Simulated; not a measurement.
# SbCl6Rb2, r2SCAN with spin-orbit coupling: a self-consistent calculation at fixed positions

Program: an electronic-structure code (development build), plane waves with its own PAW datasets. The cell is strained, with displaced atoms. It was generated, and needn't be a real material.

## Input

Lengths are in Å, energies in eV and positions fractional. Keys for the starting density, mixing and convergence are left out.

```yaml
crystal:
  lattice:
    - [0.163967, 5.167812, 5.103495]
    - [5.070646, 0.031108, 5.236354]
    - [4.995465, 5.225489, 0.106289]
  atoms:
    - { symbol: Sb, position: [0.965138, 0.017404, 0.014772] }
    - { symbol: Cl, position: [0.767245, 0.265517, 0.229462] }
    - { symbol: Cl, position: [0.292534, 0.723694, 0.246337] }
    - { symbol: Cl, position: [0.211395, 0.747335, 0.778044] }
    - { symbol: Cl, position: [0.751015, 0.242508, 0.737724] }
    - { symbol: Cl, position: [0.222136, 0.228316, 0.784902] }
    - { symbol: Cl, position: [0.777801, 0.772803, 0.220408] }
    - { symbol: Rb, position: [0.243557, 0.243664, 0.285371] }
    - { symbol: Rb, position: [0.754054, 0.765367, 0.717525] }
kpoints:
  mp_grid: { grid: [3, 3, 3], shift: [0.5, 0.0, 0.5] }
magnetization:
  noncollinear: true
  spin_orbit: true
scf:
  occupations: { method: fermi_dirac }
hamiltonian:
  pseudopotentials: { kind: paw_fr }
  xc: r2scan
basis:
  ecutwfc: 500
```

## Result

- Free energy: -19547.9969 eV per cell, -2171.9997 eV per atom (its zero depends on the PAW datasets)
- Energy extrapolated to zero smearing: -19547.9485 eV per cell
- Valence electrons: 75
- k-points at the start of the run: 14
- Spin: spinor wavefunctions, with every site's spin moment under 0.01 μB

Electrons near each atom are the smooth valence density's integral over a sphere (radii in Å: Sb 1.40, Cl 1.28, Rb 1.40). The spheres may overlap, only waves up to 11 Å⁻¹ are summed, and the values aren't ionic charges.

| Atom | Electrons |
|---|---|
| Sb 1 | 13.20 |
| Cl 2 | 6.28 |
| Cl 3 | 6.17 |
| Cl 4 | 6.23 |
| Cl 5 | 6.20 |
| Cl 6 | 6.27 |
| Cl 7 | 6.34 |
| Rb 8 | 7.44 |
| Rb 9 | 7.44 |

Long-wave Fourier components of the smooth valence density, as the integral over the cell of the density times exp(-iG·r), in electrons:

| h k l | d, Å | Re | Im |
|---|---|---|---|
| 1 1 1 | 5.984 | 13.3 | 0.04 |
| 0 1 0 | 5.934 | 13.6 | -1.31 |
| 0 0 1 | 5.814 | 13.3 | -1.14 |
| 1 0 0 | 5.726 | 15.1 | 2.76 |
| 1 0 1 | 5.180 | 10.1 | 2.81 |
| 1 1 0 | 5.112 | 10.3 | 1.55 |
| 0 1 1 | 4.946 | 9.68 | 0.32 |
| 0 1 -1 | 3.649 | 11.3 | -1.10 |
| 1 2 1 | 3.643 | 11.6 | 0.10 |
| 2 1 1 | 3.628 | 11.4 | 3.89 |
| 1 1 2 | 3.610 | 10.7 | -1.90 |
| 1 -1 0 | 3.546 | 11.1 | 4.75 |
| 1 0 -1 | 3.473 | 11.3 | 0.70 |
| 2 1 2 | 3.131 | 8.22 | 1.16 |

This state isn't known to be the ground state.
